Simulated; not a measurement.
# Na2Sb2O6, a composed functional: a self-consistent calculation at fixed positions

Program: an electronic-structure code (development build), plane waves with its own PAW datasets. The cell is strained, with displaced atoms. It was generated, and needn't be a real material.

## Input

Lengths are in Å, energies in eV and positions fractional. Keys for the starting density, mixing and convergence are left out.

```yaml
crystal:
  lattice:
    - [2.649081, 4.571711, 0.070091]
    - [-2.529152, 4.50247, 0.113192]
    - [-0.083155, -2.918712, 5.111369]
  atoms:
    - { symbol: Na, position: [0.633373, 0.645701, 0.915961] }
    - { symbol: Na, position: [0.363164, 0.350743, 0.089106] }
    - { symbol: Sb, position: [0.836655, 0.840146, 0.518303] }
    - { symbol: Sb, position: [0.156868, 0.176566, 0.481235] }
    - { symbol: O, position: [0.799407, 0.033484, 0.280872] }
    - { symbol: O, position: [0.432915, 0.806167, 0.27354] }
    - { symbol: O, position: [0.049531, 0.442555, 0.296223] }
    - { symbol: O, position: [0.190044, 0.963291, 0.724389] }
    - { symbol: O, position: [0.577929, 0.194102, 0.715793] }
    - { symbol: O, position: [0.966554, 0.554933, 0.697155] }
kpoints:
  mp_grid: { grid: [4, 4, 4], shift: [0.0, 0.0, 0.0] }
magnetization:
  spin_polarized: false
scf:
  occupations: { method: methfessel_paxton, width: 0.0371 }
  lower_state_search: "off"
hamiltonian:
  pseudopotentials: { kind: paw }
  xc:
    exchange: { pbe: { weight: 1.0, kappa: 0.578, mu: 0.1239 } }
    correlation: lda
basis:
  ecutwfc: 420
```

## Result

- Free energy: -19280.3920 eV per cell, -1928.0392 eV per atom (its zero depends on the PAW datasets)
- Energy extrapolated to zero smearing: -19280.3920 eV per cell
- Valence electrons: 84
- k-points at the start of the run: 36
- Spin: not polarised

Electrons near each atom are the smooth valence density's integral over a sphere (radii in Å: Na 1.40, Sb 1.40, O 0.95). The spheres may overlap, only waves up to 11 Å⁻¹ are summed, and the values aren't ionic charges.

| Atom | Electrons |
|---|---|
| Na 1 | 8.51 |
| Na 2 | 8.52 |
| Sb 3 | 14.42 |
| Sb 4 | 14.24 |
| O 5 | 5.80 |
| O 6 | 5.75 |
| O 7 | 5.92 |
| O 8 | 5.76 |
| O 9 | 5.79 |
| O 10 | 5.95 |

Long-wave Fourier components of the smooth valence density, as the integral over the cell of the density times exp(-iG·r), in electrons:

| h k l | d, Å | Re | Im |
|---|---|---|---|
| 0 0 1 | 5.169 | -17.4 | -0.37 |
| 1 0 0 | 4.371 | 6.07 | 0.04 |
| 0 1 0 | 4.312 | 5.79 | -0.64 |
| 1 1 -1 | 4.304 | 6.71 | -2.39 |
| 1 1 0 | 3.985 | -16.6 | 0.89 |
| 1 0 -1 | 3.914 | -16.1 | -1.12 |
| 0 1 -1 | 3.798 | -12.6 | 0.65 |
| 0 1 1 | 2.973 | -18.6 | 0.84 |
| 1 0 1 | 2.958 | -23.0 | 0.10 |
| 1 1 -2 | 2.888 | -23.0 | -0.60 |
| 2 1 -1 | 2.641 | 17.9 | 0.39 |
| 1 1 1 | 2.610 | 9.63 | -0.02 |
| 1 -1 0 | 2.588 | 16.2 | 1.74 |
| 0 0 2 | 2.584 | -0.85 | -0.68 |

This state isn't known to be the ground state.
